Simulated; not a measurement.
# Ni4Si4Gd4, PBE +U: a self-consistent calculation at fixed positions

Program: an electronic-structure code (development build), plane waves with its own PAW datasets. The cell is a known structure type with other elements put in, at an estimated volume. It was generated, and needn't be a real material.

## Input

Lengths are in Å, energies in eV and positions fractional. Keys for the starting density, mixing and convergence are left out.

```yaml
crystal:
  lattice:
    - [4.09264719, 4.09264719, 0.0]
    - [4.09264719, -4.09264719, 0.0]
    - [0.0, 0.0, 6.45918341]
  atoms:
    - { symbol: Ni, position: [0.0, 0.75, 0.0] }
    - { symbol: Ni, position: [0.5, 0.25, 0.0] }
    - { symbol: Ni, position: [0.0, 0.25, 0.0] }
    - { symbol: Ni, position: [0.5, 0.75, 0.0] }
    - { symbol: Si, position: [0.25, 0.0, 0.175] }
    - { symbol: Si, position: [0.75, 0.5, 0.175] }
    - { symbol: Si, position: [0.25, 0.5, 0.825] }
    - { symbol: Si, position: [0.75, 0.0, 0.825] }
    - { symbol: Gd, position: [0.25, 0.0, 0.679] }
    - { symbol: Gd, position: [0.75, 0.5, 0.679] }
    - { symbol: Gd, position: [0.25, 0.5, 0.321] }
    - { symbol: Gd, position: [0.75, 0.0, 0.321] }
kpoints:
  mp_grid: { grid: [3, 3, 3], shift: [0.5, 0.5, 0.5] }
magnetization:
  spin_polarized: true
scf:
  occupations: { method: fermi_dirac, width: 0.0274 }
hamiltonian:
  pseudopotentials: { kind: paw }
  xc: pbe
  hubbard:
    projectors: all-electron-ortho-atomic
    sites:
      - { species: Gd, l: f, u: 5.44, j: 0.61 }
      - { species: Ni, l: d, u: 6.26, j: 0.78 }
basis:
  ecutwfc: 420
```

## Result

- Free energy: -63229.2272 eV per cell, -5269.1023 eV per atom (its zero depends on the PAW datasets)
- Energy extrapolated to zero smearing: -63229.2100 eV per cell
- Valence electrons: 160
- k-points at the start of the run: 6
- Spin: collinear
- Total spin moment of the cell: about 30.7 μB

Electrons near each atom are the smooth valence density's integral over a sphere (radii in Å: Ni 1.38, Si 1.40, Gd 1.40). The spheres may overlap, only waves up to 11 Å⁻¹ are summed, and the values aren't ionic charges. The spin moments are the program's own, from other spheres that don't overlap.

| Atom | Electrons | Spin moment, μB |
|---|---|---|
| Ni 1 | 18.11 | 0.09 |
| Ni 2 | 18.11 | 0.09 |
| Ni 3 | 18.11 | 0.09 |
| Ni 4 | 18.11 | 0.09 |
| Si 5 | 3.55 | 0.00 |
| Si 6 | 3.55 | 0.00 |
| Si 7 | 3.55 | 0.00 |
| Si 8 | 3.55 | 0.00 |
| Gd 9 | 15.70 | 7.17 |
| Gd 10 | 15.70 | 7.17 |
| Gd 11 | 15.70 | 7.17 |
| Gd 12 | 15.70 | 7.17 |

Long-wave Fourier components of the smooth valence density, as its integral over the cell times exp(-iG·r), in electrons:

| h k l | d, Å | Re | Im |
|---|---|---|---|
| 0 0 1 | 6.459 | 46.4 | 0.00 |
| 1 1 1 | 3.457 | 36.4 | 0.00 |
| 1 1 -1 | 3.457 | -36.4 | 0.00 |
| 1 -1 1 | 3.457 | 36.4 | 0.00 |
| 1 -1 -1 | 3.457 | -36.4 | 0.00 |
| 0 0 2 | 3.230 | 25.5 | 0.00 |
| 0 2 0 | 2.894 | -10.0 | 0.00 |
| 2 0 0 | 2.894 | 10.0 | 0.00 |
| 0 2 1 | 2.641 | -66.0 | 0.00 |
| 0 2 -1 | 2.641 | -66.0 | 0.00 |
| 2 0 1 | 2.641 | 66.0 | 0.00 |
| 2 0 -1 | 2.641 | 66.0 | 0.00 |
| 1 1 2 | 2.535 | -29.1 | 0.00 |
| 1 1 -2 | 2.535 | 29.1 | 0.00 |

This state isn't known to be the ground state.
